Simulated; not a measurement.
# Cu2F4, a composed functional: a self-consistent calculation at fixed positions

Program: an electronic-structure code (development build), plane waves with its own PAW datasets. The cell is strained, with displaced atoms. It was generated, and needn't be a real material.

## Input

Lengths are in Å, energies in eV and positions fractional. Keys for the starting density, mixing and convergence are left out.

```yaml
crystal:
  lattice:
    - [3.242059, -0.003609, -0.020348]
    - [-0.004983, 4.508098, -0.037916]
    - [0.499425, -0.038684, 4.342732]
  atoms:
    - { symbol: Cu, position: [0.002992, 0.001604, 0.043135], spin: 1.0 }
    - { symbol: Cu, position: [0.537803, 0.512351, 0.533329], spin: 1.0 }
    - { symbol: F, position: [0.927989, 0.23374, 0.293389], spin: 0.0 }
    - { symbol: F, position: [0.554742, 0.805458, 0.181857], spin: 0.0 }
    - { symbol: F, position: [0.027679, 0.759404, 0.724565], spin: 0.0 }
    - { symbol: F, position: [0.524638, 0.196926, 0.794365], spin: 0.0 }
kpoints:
  mp_grid: { grid: [6, 4, 4], shift: [0, 0, 0] }
magnetization:
  spin_polarized: true
scf:
  occupations: { method: fermi_dirac }
hamiltonian:
  pseudopotentials: { kind: paw }
  xc: { exchange: pbe, correlation: pbe, exx: { coeff: 0.162 } }
basis:
  ecutwfc: 420
```

## Result

- Free energy: -16478.1353 eV per cell, -2746.3559 eV per atom (its zero depends on the PAW datasets)
- Energy extrapolated to zero smearing: -16478.1353 eV per cell
- Valence electrons: 66
- k-points at the start of the run: 52
- Spin: collinear
- Total spin moment of the cell: about 0.0 μB

Electrons near each atom are the smooth valence density's integral over a sphere (radii in Å: Cu 1.40, F 0.96). The spheres may overlap, only waves up to 11 Å⁻¹ are summed, and the values aren't ionic charges. The spin moments are the program's own, from other spheres that don't overlap.

| Atom | Electrons | Spin moment, μB |
|---|---|---|
| Cu 1 | 21.34 | -0.64 |
| Cu 2 | 18.60 | 0.73 |
| F 3 | 7.08 | -0.01 |
| F 4 | 6.82 | -0.03 |
| F 5 | 6.82 | 0.00 |
| F 6 | 6.77 | 0.04 |

Long-wave Fourier components of the smooth valence density, as its integral over the cell times exp(-iG·r), in electrons:

| h k l | d, Å | Re | Im |
|---|---|---|---|
| 0 1 0 | 4.508 | 5.35 | 1.08 |
| 0 0 1 | 4.345 | 1.44 | -0.47 |
| 1 0 0 | 3.223 | 0.17 | 7.50 |
| 0 1 -1 | 3.156 | 30.8 | 7.28 |
| 0 1 1 | 3.102 | 28.0 | -7.05 |
| 1 0 1 | 2.734 | 24.0 | -9.33 |
| 1 -1 0 | 2.622 | 22.1 | -1.97 |
| 1 1 0 | 2.622 | 26.1 | -2.86 |
| 1 0 -1 | 2.465 | 17.0 | 3.32 |
| 1 -1 1 | 2.349 | 17.2 | 0.39 |
| 1 1 1 | 2.326 | -16.9 | 3.27 |
| 0 2 0 | 2.254 | 8.79 | -2.44 |
| 0 0 2 | 2.173 | 7.06 | -11.3 |
| 1 1 -1 | 2.171 | 12.5 | 3.73 |

This state isn't known to be the ground state.
